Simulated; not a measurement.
# Y5As5TlSbS2, a composed functional: a self-consistent calculation at fixed positions

Program: an electronic-structure code (development build), plane waves with its own PAW datasets. The cell is a stack of two films. It was generated, and needn't be a real material.

## Input

Lengths are in Å, energies in eV and positions fractional. Keys for the starting density, mixing and convergence are left out.

```yaml
crystal:
  lattice:
    - [4.15197, 0.006881, -0.006902]
    - [2.070024, -3.577419, -0.006159]
    - [-0.041973, 0.019013, 25.177169]
  atoms:
    - { symbol: "Y", position: [0.4667, 0.466334, 0.110751] }
    - { symbol: "Y", position: [0.854569, 0.726615, 0.242561] }
    - { symbol: "Y", position: [0.225723, 0.024175, 0.385874] }
    - { symbol: "Y", position: [0.4908, 0.406653, 0.516593] }
    - { symbol: "Y", position: [0.83593, 0.779729, 0.654531] }
    - { symbol: As, position: [0.877608, 0.720132, 0.02572] }
    - { symbol: As, position: [0.15131, 0.073923, 0.17367] }
    - { symbol: As, position: [0.373304, 0.472343, 0.302731] }
    - { symbol: As, position: [0.892273, 0.726362, 0.44351] }
    - { symbol: As, position: [0.193133, 0.067454, 0.582073] }
    - { symbol: Tl, position: [0.433053, 0.331297, 0.945514] }
    - { symbol: Sb, position: [0.207993, 0.972591, 0.794928] }
    - { symbol: S, position: [0.581454, 0.268151, 0.747358] }
    - { symbol: S, position: [0.824396, 0.597923, 0.862105] }
kpoints:
  mp_grid: { grid: [5, 5, 1], shift: [0.0, 0.0, 0.5] }
magnetization:
  spin_polarized: false
scf:
  occupations: { method: fermi_dirac }
  lower_state_search: "off"
hamiltonian:
  pseudopotentials: { kind: paw }
  xc: { exchange: rpbe, correlation: lyp }
basis:
  ecutwfc: 420
```

## Result

- Free energy: -63340.2512 eV per cell, -4524.3037 eV per atom (its zero depends on the PAW datasets)
- Energy extrapolated to zero smearing: -63340.1698 eV per cell
- Valence electrons: 170
- k-points at the start of the run: 13
- Spin: not polarised

Electrons near each atom are the smooth valence density's integral over a sphere (radii in Å: Y 1.40, As 1.40, Tl 1.40, Sb 1.40, S 1.32). The spheres may overlap, only waves up to 11 Å⁻¹ are summed, and the values aren't ionic charges.

| Atom | Electrons |
|---|---|
| Y 1 | 8.81 |
| Y 2 | 9.00 |
| Y 3 | 8.86 |
| Y 4 | 8.84 |
| Y 5 | 8.75 |
| As 6 | 13.89 |
| As 7 | 14.33 |
| As 8 | 14.35 |
| As 9 | 14.35 |
| As 10 | 14.24 |
| Tl 11 | 11.21 |
| Sb 12 | 12.91 |
| S 13 | 5.37 |
| S 14 | 5.17 |

Long-wave Fourier components of the smooth valence density, as its integral over the cell times exp(-iG·r), in electrons:

| h k l | d, Å | Re | Im |
|---|---|---|---|
| 0 0 1 | 25.177 | -6.44 | -13.4 |
| 0 0 2 | 12.588 | 2.71 | -2.27 |
| 0 0 3 | 8.392 | -6.08 | 1.50 |
| 0 0 4 | 6.294 | 6.50 | -6.06 |
| 0 0 5 | 5.035 | 20.1 | 2.04 |
| 0 0 6 | 4.196 | -1.35 | 19.4 |
| 1 0 0 | 3.597 | 8.85 | -18.9 |
| 0 0 7 | 3.597 | 10.1 | -10.4 |
| 1 1 0 | 3.587 | -5.49 | 8.63 |
| 0 1 0 | 3.581 | 3.31 | 10.4 |
| 1 0 -1 | 3.562 | 0.66 | 7.15 |
| 1 0 1 | 3.560 | -9.00 | 4.84 |
| 1 1 -1 | 3.553 | -9.52 | 6.58 |
| 1 1 1 | 3.549 | 9.16 | 4.46 |

This state isn't known to be the ground state.
